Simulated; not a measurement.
# Th3N3, LDA with spin-orbit coupling: a self-consistent calculation at fixed positions

Program: an electronic-structure code (development build), plane waves with its own PAW datasets. The cell is a known structure type with other elements put in, at an estimated volume. It was generated, and needn't be a real material.

## Input

Lengths are in Å, energies in eV and positions fractional. Keys for the starting density, mixing and convergence are left out.

```yaml
crystal:
  lattice:
    - [6.110312, 0.0, 0.0]
    - [-3.055156, 5.291688, 0.0]
    - [0.0, 0.0, 3.422999]
  atoms:
    - { symbol: Th, position: [0.0, 0.0, 0.0] }
    - { symbol: Th, position: [0.33333, 0.66667, 0.5] }
    - { symbol: Th, position: [0.66666, 0.33333, 0.5] }
    - { symbol: "N", position: [0.5, 0.0, 0.0] }
    - { symbol: "N", position: [0.5, 0.5, 0.0] }
    - { symbol: "N", position: [0.0, 0.5, 0.0] }
kpoints:
  mp_grid: { grid: [4, 4, 5], shift: [0.0, 0.0, 0.0] }
magnetization:
  noncollinear: true
  spin_orbit: true
scf:
  occupations: { method: methfessel_paxton, width: 0.1202 }
hamiltonian:
  pseudopotentials: { kind: paw_fr }
  xc: lda
basis:
  ecutwfc: 420
```

## Result

- Free energy: -39956.4043 eV per cell, -6659.4007 eV per atom (its zero depends on the PAW datasets)
- Energy extrapolated to zero smearing: -39956.4034 eV per cell
- Valence electrons: 51
- k-points at the start of the run: 12
- Spin: spinor wavefunctions, with every site's spin moment under 0.01 μB

Electrons near each atom are the smooth valence density's integral over a sphere (radii in Å: Th 1.40, N 1.02). The spheres may overlap, only waves up to 11 Å⁻¹ are summed, and the values aren't ionic charges.

| Atom | Electrons |
|---|---|
| Th 1 | 8.45 |
| Th 2 | 8.75 |
| Th 3 | 8.75 |
| N 4 | 4.83 |
| N 5 | 4.83 |
| N 6 | 4.83 |

Long-wave Fourier components of the smooth valence density, as its integral over the cell times exp(-iG·r), in electrons:

| h k l | d, Å | Re | Im |
|---|---|---|---|
| 0 1 0 | 5.292 | -4.63 | 0.00 |
| 1 0 0 | 5.292 | -4.63 | 0.00 |
| 1 -1 0 | 5.292 | -4.63 | 0.00 |
| 0 0 1 | 3.423 | 6.22 | 0.00 |
| 1 1 0 | 3.055 | 8.64 | 0.00 |
| 1 -2 0 | 3.055 | 8.64 | 0.00 |
| 2 -1 0 | 3.055 | 8.64 | 0.00 |
| 0 1 1 | 2.874 | 3.50 | 0.00 |
| 0 1 -1 | 2.874 | 3.50 | 0.00 |
| 1 0 1 | 2.874 | 3.50 | 0.00 |
| 1 0 -1 | 2.874 | 3.50 | 0.00 |
| 1 -1 1 | 2.874 | 3.50 | 0.00 |
| 1 -1 -1 | 2.874 | 3.50 | 0.00 |
| 0 2 0 | 2.646 | 9.27 | 0.00 |

This state isn't known to be the ground state.
